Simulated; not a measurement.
# O8Be6Sr2, LDA: a self-consistent calculation at fixed positions

Program: an electronic-structure code (development build), plane waves with its own PAW datasets. The cell is a slab in vacuum. It was generated, and needn't be a real material.

## Input

Lengths are in Å, energies in eV and positions fractional. Keys for the starting density, mixing and convergence are left out.

```yaml
crystal:
  lattice:
    - [8.730137, 0.0, 0.0]
    - [-0.022678, -4.492806, 0.0]
    - [0.0, 0.0, 14.149892]
  atoms:
    - { symbol: O, position: [0.2549, 0.748056, 0.229744] }
    - { symbol: O, position: [0.751178, 0.761184, 0.050313] }
    - { symbol: Be, position: [0.999139, 0.249276, 0.137298] }
    - { symbol: Be, position: [0.507485, 0.261968, 0.143834] }
    - { symbol: O, position: [0.00484, 0.082452, 0.042988] }
    - { symbol: O, position: [0.493084, 0.586289, 0.131704] }
    - { symbol: O, position: [0.006635, 0.089457, 0.227498] }
    - { symbol: O, position: [0.510844, 0.089523, 0.042345] }
    - { symbol: O, position: [0.999611, 0.565426, 0.132563] }
    - { symbol: O, position: [0.495823, 0.098097, 0.22669] }
    - { symbol: Sr, position: [0.245326, 0.759981, 0.039309] }
    - { symbol: Sr, position: [0.753463, 0.758374, 0.223811] }
    - { symbol: Be, position: [0.57153, 0.777984, 0.046559] }
    - { symbol: Be, position: [0.916104, 0.739477, 0.043687] }
    - { symbol: Be, position: [0.07415, 0.732265, 0.225108] }
    - { symbol: Be, position: [0.431635, 0.75004, 0.223907] }
kpoints:
  mp_grid: { grid: [2, 4, 1], shift: [0.0, 0.0, 0.0] }
magnetization:
  spin_polarized: false
scf:
  occupations: { method: methfessel_paxton, width: 0.0173 }
  lower_state_search: "off"
hamiltonian:
  pseudopotentials: { kind: paw }
  xc: lda
basis:
  ecutwfc: 420
```

## Result

- Free energy: -11873.5567 eV per cell, -742.0973 eV per atom (its zero depends on the PAW datasets)
- Energy extrapolated to zero smearing: -11873.5567 eV per cell
- Valence electrons: 80
- k-points at the start of the run: 6
- Spin: not polarised

Electrons near each atom are the smooth valence density's integral over a sphere (radii in Å: O 0.95, Be 1.31, Sr 1.40). The spheres may overlap, only waves up to 11 Å⁻¹ are summed, and the values aren't ionic charges.

| Atom | Electrons |
|---|---|
| O 1 | 5.73 |
| O 2 | 5.81 |
| Be 3 | 5.81 |
| Be 4 | 5.57 |
| O 5 | 5.70 |
| O 6 | 5.90 |
| O 7 | 5.72 |
| O 8 | 5.73 |
| O 9 | 5.90 |
| O 10 | 5.78 |
| Sr 11 | 8.02 |
| Sr 12 | 8.06 |
| Be 13 | 4.48 |
| Be 14 | 4.17 |
| Be 15 | 3.59 |
| Be 16 | 4.08 |

Long-wave Fourier components of the smooth valence density, as its integral over the cell times exp(-iG·r), in electrons:

| h k l | d, Å | Re | Im |
|---|---|---|---|
| 0 0 1 | 14.150 | 45.1 | -50.9 |
| 1 0 0 | 8.730 | 0.23 | -0.27 |
| 1 0 1 | 7.430 | 0.69 | -0.34 |
| 1 0 -1 | 7.430 | -0.26 | -0.28 |
| 0 0 2 | 7.075 | -4.57 | -38.2 |
| 1 0 2 | 5.497 | 1.22 | -0.68 |
| 1 0 -2 | 5.497 | -0.74 | -0.54 |
| 0 0 3 | 4.717 | -4.27 | -3.40 |
| 0 1 0 | 4.493 | 10.4 | 18.9 |
| 2 0 0 | 4.365 | 12.8 | -0.46 |
| 0 1 1 | 4.282 | 16.8 | 6.04 |
| 0 1 -1 | 4.282 | -7.07 | 15.8 |
| 2 0 1 | 4.171 | 8.82 | -10.2 |
| 2 0 -1 | 4.171 | 8.04 | 8.39 |

This state isn't known to be the ground state.
